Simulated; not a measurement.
# SeRb2Cl6, r2SCAN: a self-consistent calculation at fixed positions

Program: an electronic-structure code (development build), plane waves with its own PAW datasets. The cell is a slab in vacuum. It was generated, and needn't be a real material.

## Input

Lengths are in Å, energies in eV and positions fractional. Keys for the starting density, mixing and convergence are left out.

```yaml
crystal:
  lattice:
    - [7.216514, 0.0, 0.0]
    - [3.651556, 6.378675, 0.0]
    - [0.0, 0.0, 21.31606866]
  atoms:
    - { symbol: Se, position: [0.281913, 0.281455, 0.60123979] }
    - { symbol: Rb, position: [0.294321, 0.296573, 0.40133085] }
    - { symbol: Rb, position: [0.943036, 0.951175, 0.5351886] }
    - { symbol: Cl, position: [0.438639, 0.440375, 0.53878581] }
    - { symbol: Cl, position: [0.805657, 0.271847, 0.39889341] }
    - { symbol: Cl, position: [0.798914, 0.799839, 0.40009223] }
    - { symbol: Cl, position: [0.435533, 0.964559, 0.53624732] }
    - { symbol: Cl, position: [0.270178, 0.80014, 0.39876021] }
    - { symbol: Cl, position: [0.954215, 0.442638, 0.53392777] }
kpoints:
  mp_grid: { grid: [3, 3, 1], shift: [0.0, 0.5, 0.0] }
magnetization:
  spin_polarized: false
scf:
  occupations: { method: gaussian, width: 0.0831 }
  lower_state_search: "off"
hamiltonian:
  pseudopotentials: { kind: paw }
  xc: r2scan
efield:
  axis: 3
  dipole_correction: true
  amplitude: 0.174
basis:
  ecutwfc: 500
```

## Result

- Free energy: -18541.1019 eV per cell, -2060.1224 eV per atom (its zero depends on the PAW datasets)
- Energy extrapolated to zero smearing: -18541.0573 eV per cell
- Valence electrons: 76
- k-points at the start of the run: 5
- Spin: not polarised

Electrons near each atom are the smooth valence density's integral over a sphere (radii in Å: Se 1.40, Rb 1.40, Cl 1.28). The spheres may overlap, only waves up to 11 Å⁻¹ are summed, and the values aren't ionic charges.

| Atom | Electrons |
|---|---|
| Se 1 | 14.66 |
| Rb 2 | 7.43 |
| Rb 3 | 7.43 |
| Cl 4 | 6.07 |
| Cl 5 | 6.02 |
| Cl 6 | 6.01 |
| Cl 7 | 6.06 |
| Cl 8 | 6.00 |
| Cl 9 | 6.07 |

Long-wave Fourier components of the smooth valence density, as the integral over the cell of the density times exp(-iG·r), in electrons:

| h k l | d, Å | Re | Im |
|---|---|---|---|
| 0 0 1 | 21.316 | -65.4 | -1.63 |
| 0 0 2 | 10.658 | 38.6 | 0.24 |
| 0 0 3 | 7.105 | -7.31 | 5.02 |
| 0 1 0 | 6.379 | -0.49 | -16.1 |
| 1 1 0 | 6.299 | -12.9 | 8.76 |
| 1 0 0 | 6.263 | -0.26 | -15.6 |
| 0 1 1 | 6.111 | 7.98 | 11.0 |
| 0 1 -1 | 6.111 | -7.67 | 15.0 |
| 1 1 1 | 6.041 | 7.75 | -15.0 |
| 1 1 -1 | 6.041 | 12.9 | 0.50 |
| 1 0 1 | 6.009 | 7.62 | 10.2 |
| 1 0 -1 | 6.009 | -7.76 | 14.9 |
| 0 1 2 | 5.473 | -11.6 | -2.25 |
| 0 1 -2 | 5.473 | 13.0 | -8.19 |

This state isn't known to be the ground state.
